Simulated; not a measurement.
# N2Lu2Cr2, PBE: a self-consistent calculation at fixed positions

Program: an electronic-structure code (development build), plane waves with its own PAW datasets. The cell is a known structure type with other elements put in, then strained and with its atoms displaced. It was generated, and needn't be a real material.

## Input

Lengths are in Å, energies in eV and positions fractional. Keys for the starting density, mixing and convergence are left out.

```yaml
crystal:
  lattice:
    - [3.233113, -0.142871, 0.035445]
    - [-0.142871, 3.175197, -0.012255]
    - [0.086261, -0.029825, 8.282617]
  atoms:
    - { symbol: "N", position: [0.996501, 0.527034, 0.345132] }
    - { symbol: "N", position: [0.459817, 0.007353, 0.648994] }
    - { symbol: Lu, position: [0.963539, 0.533372, 0.657788] }
    - { symbol: Lu, position: [0.494235, 0.007052, 0.305038] }
    - { symbol: Cr, position: [0.006628, 0.461995, 0.078985] }
    - { symbol: Cr, position: [0.532283, 0.018626, 0.889757] }
kpoints:
  mp_grid: { grid: [6, 6, 2], shift: [0.5, 0.5, 0.5] }
magnetization:
  spin_polarized: false
scf:
  occupations: { method: fermi_dirac }
  lower_state_search: "off"
hamiltonian:
  pseudopotentials: { kind: paw }
  xc: pbe
basis:
  ecutwfc: 420
```

## Result

- Free energy: -36991.4136 eV per cell, -6165.2356 eV per atom (its zero depends on the PAW datasets)
- Energy extrapolated to zero smearing: -36991.3226 eV per cell
- Valence electrons: 88
- k-points at the start of the run: 36
- Spin: not polarised

Electrons near each atom are the smooth valence density's integral over a sphere (radii in Å: N 1.02, Lu 1.40, Cr 1.40). The spheres may overlap, only waves up to 11 Å⁻¹ are summed, and the values aren't ionic charges.

| Atom | Electrons |
|---|---|
| N 1 | 4.91 |
| N 2 | 4.98 |
| Lu 3 | 23.32 |
| Lu 4 | 23.29 |
| Cr 5 | 13.25 |
| Cr 6 | 13.39 |

Long-wave Fourier components of the smooth valence density, as its integral over the cell times exp(-iG·r), in electrons:

| h k l | d, Å | Re | Im |
|---|---|---|---|
| 0 0 1 | 8.281 | -4.62 | -0.43 |
| 0 0 2 | 4.141 | -18.1 | -4.05 |
| 1 0 0 | 3.223 | -0.14 | 4.18 |
| 0 1 0 | 3.166 | 0.63 | -0.09 |
| 1 0 1 | 3.025 | -6.68 | 14.2 |
| 1 0 -1 | 2.982 | 2.33 | -14.7 |
| 0 1 -1 | 2.963 | 5.86 | 9.71 |
| 0 1 1 | 2.951 | -1.01 | -19.1 |
| 0 0 3 | 2.760 | 33.1 | 10.3 |
| 1 0 2 | 2.569 | 9.61 | -33.8 |
| 0 1 -2 | 2.522 | -10.6 | -34.8 |
| 1 0 -2 | 2.518 | 7.71 | 32.0 |
| 0 1 2 | 2.508 | -6.35 | 30.4 |
| 1 -1 0 | 2.366 | -48.3 | -5.91 |

This state isn't known to be the ground state.
